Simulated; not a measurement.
# Al4Cl2, r2SCAN: a self-consistent calculation at fixed positions

Program: an electronic-structure code (development build), plane waves with its own PAW datasets. The cell is a known structure type with other elements put in, at an estimated volume, with no exact symmetry. It was generated, and needn't be a real material.

## Input

Lengths are in Å, energies in eV and positions fractional. Keys for the starting density, mixing and convergence are left out.

```yaml
crystal:
  lattice:
    - [4.96694684, 0.05863181, -0.00514732]
    - [0.05863181, 4.94641184, -0.0742758]
    - [-0.00514732, -0.0742758, 5.06689894]
  atoms:
    - { symbol: Al, position: [0.195727, 0.298257, 0.268241] }
    - { symbol: Al, position: [0.761416, 0.749629, 0.274857] }
    - { symbol: Al, position: [0.256455, 0.736697, 0.781125] }
    - { symbol: Al, position: [0.752391, 0.2391, 0.745154] }
    - { symbol: Cl, position: [0.989048, 0.995097, 0.000568] }
    - { symbol: Cl, position: [0.505411, 0.49616, 0.504865] }
kpoints:
  mp_grid: { grid: [4, 4, 4], shift: [0.5, 0.5, 0.0] }
magnetization:
  spin_polarized: false
scf:
  occupations: { method: fermi_dirac }
  lower_state_search: "off"
hamiltonian:
  pseudopotentials: { kind: paw }
  xc: r2scan
basis:
  ecutwfc: 500
```

## Result

- Free energy: -4322.6741 eV per cell, -720.4457 eV per atom (its zero depends on the PAW datasets)
- Energy extrapolated to zero smearing: -4322.6259 eV per cell
- Valence electrons: 26
- k-points at the start of the run: 32
- Spin: not polarised

Electrons near each atom are the smooth valence density's integral over a sphere (radii in Å: Al 1.40, Cl 1.28). The spheres may overlap, only waves up to 11 Å⁻¹ are summed, and the values aren't ionic charges.

| Atom | Electrons |
|---|---|
| Al 1 | 2.10 |
| Al 2 | 2.16 |
| Al 3 | 2.23 |
| Al 4 | 2.25 |
| Cl 5 | 6.66 |
| Cl 6 | 6.67 |

Long-wave Fourier components of the smooth valence density, as its integral over the cell times exp(-iG·r), in electrons:

| h k l | d, Å | Re | Im |
|---|---|---|---|
| 0 0 1 | 5.065 | -0.18 | 0.16 |
| 1 0 0 | 4.966 | 0.63 | 0.65 |
| 0 1 0 | 4.944 | -0.53 | 0.12 |
| 0 1 -1 | 3.591 | 8.16 | 0.26 |
| 1 0 -1 | 3.549 | 8.04 | 0.40 |
| 1 1 0 | 3.546 | 8.10 | 0.48 |
| 1 0 1 | 3.543 | 8.10 | -0.65 |
| 0 1 1 | 3.487 | 8.08 | 0.54 |
| 1 -1 0 | 3.463 | 7.78 | 0.53 |
| 1 1 -1 | 2.936 | 0.18 | -1.23 |
| 1 -1 1 | 2.885 | -0.03 | -0.89 |
| 1 1 1 | 2.875 | 0.14 | 1.73 |
| 1 -1 -1 | 2.833 | -0.23 | 1.31 |
| 0 0 2 | 2.533 | 5.06 | -0.06 |

This state isn't known to be the ground state.
